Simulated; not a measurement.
# F2LiCr, RPBE: a self-consistent calculation at fixed positions

Program: an electronic-structure code (development build), plane waves with its own PAW datasets. The cell is a known structure type with other elements put in, at an estimated volume. It was generated, and needn't be a real material.

## Input

Lengths are in Å, energies in eV and positions fractional. Keys for the starting density, mixing and convergence are left out.

```yaml
crystal:
  lattice:
    - [3.072746, 0.0, 0.0]
    - [-1.536373, 2.661076, 0.0]
    - [0.0, -1.774047, 5.095155]
  atoms:
    - { symbol: F, position: [0.2416, 0.4832, 0.7248] }
    - { symbol: F, position: [0.7584, 0.5168, 0.2752] }
    - { symbol: Li, position: [0.0, 0.0, 0.0] }
    - { symbol: Cr, position: [0.5, 0.0, 0.5] }
kpoints:
  mp_grid: { grid: [7, 7, 4], shift: [0.0, 0.5, 0.5] }
magnetization:
  spin_polarized: false
scf:
  occupations: { method: fermi_dirac }
  lower_state_search: "off"
hamiltonian:
  pseudopotentials: { kind: paw }
  xc: rpbe
basis:
  ecutwfc: 420
```

## Result

- Free energy: -5207.2261 eV per cell, -1301.8065 eV per atom (its zero depends on the PAW datasets)
- Energy extrapolated to zero smearing: -5207.1502 eV per cell
- Valence electrons: 31
- k-points at the start of the run: 56
- Spin: not polarised

Electrons near each atom are the smooth valence density's integral over a sphere (radii in Å: F 0.96, Li 1.40, Cr 1.40). The spheres may overlap, only waves up to 11 Å⁻¹ are summed, and the values aren't ionic charges.

| Atom | Electrons |
|---|---|
| F 1 | 6.75 |
| F 2 | 6.75 |
| Li 3 | 2.71 |
| Cr 4 | 13.55 |

Long-wave Fourier components of the smooth valence density, as its integral over the cell times exp(-iG·r), in electrons:

| h k l | d, Å | Re | Im |
|---|---|---|---|
| 0 0 1 | 5.095 | -11.7 | 0.00 |
| 0 1 -1 | 2.622 | -6.43 | 0.00 |
| 1 0 0 | 2.622 | -6.43 | 0.00 |
| 1 -1 0 | 2.622 | -6.43 | 0.00 |
| 0 0 2 | 2.548 | 0.69 | 0.00 |
| 0 1 0 | 2.513 | 0.34 | 0.00 |
| 1 0 -1 | 2.513 | 0.34 | 0.00 |
| 1 -1 1 | 2.513 | 0.34 | 0.00 |
| 0 1 -2 | 2.184 | 17.4 | 0.00 |
| 1 0 1 | 2.184 | 17.4 | 0.00 |
| 1 -1 -1 | 2.184 | 17.4 | 0.00 |
| 1 0 -2 | 2.007 | -3.25 | 0.00 |
| 1 -1 2 | 2.007 | -3.25 | 0.00 |
| 0 1 1 | 2.007 | -3.25 | 0.00 |

This state isn't known to be the ground state.
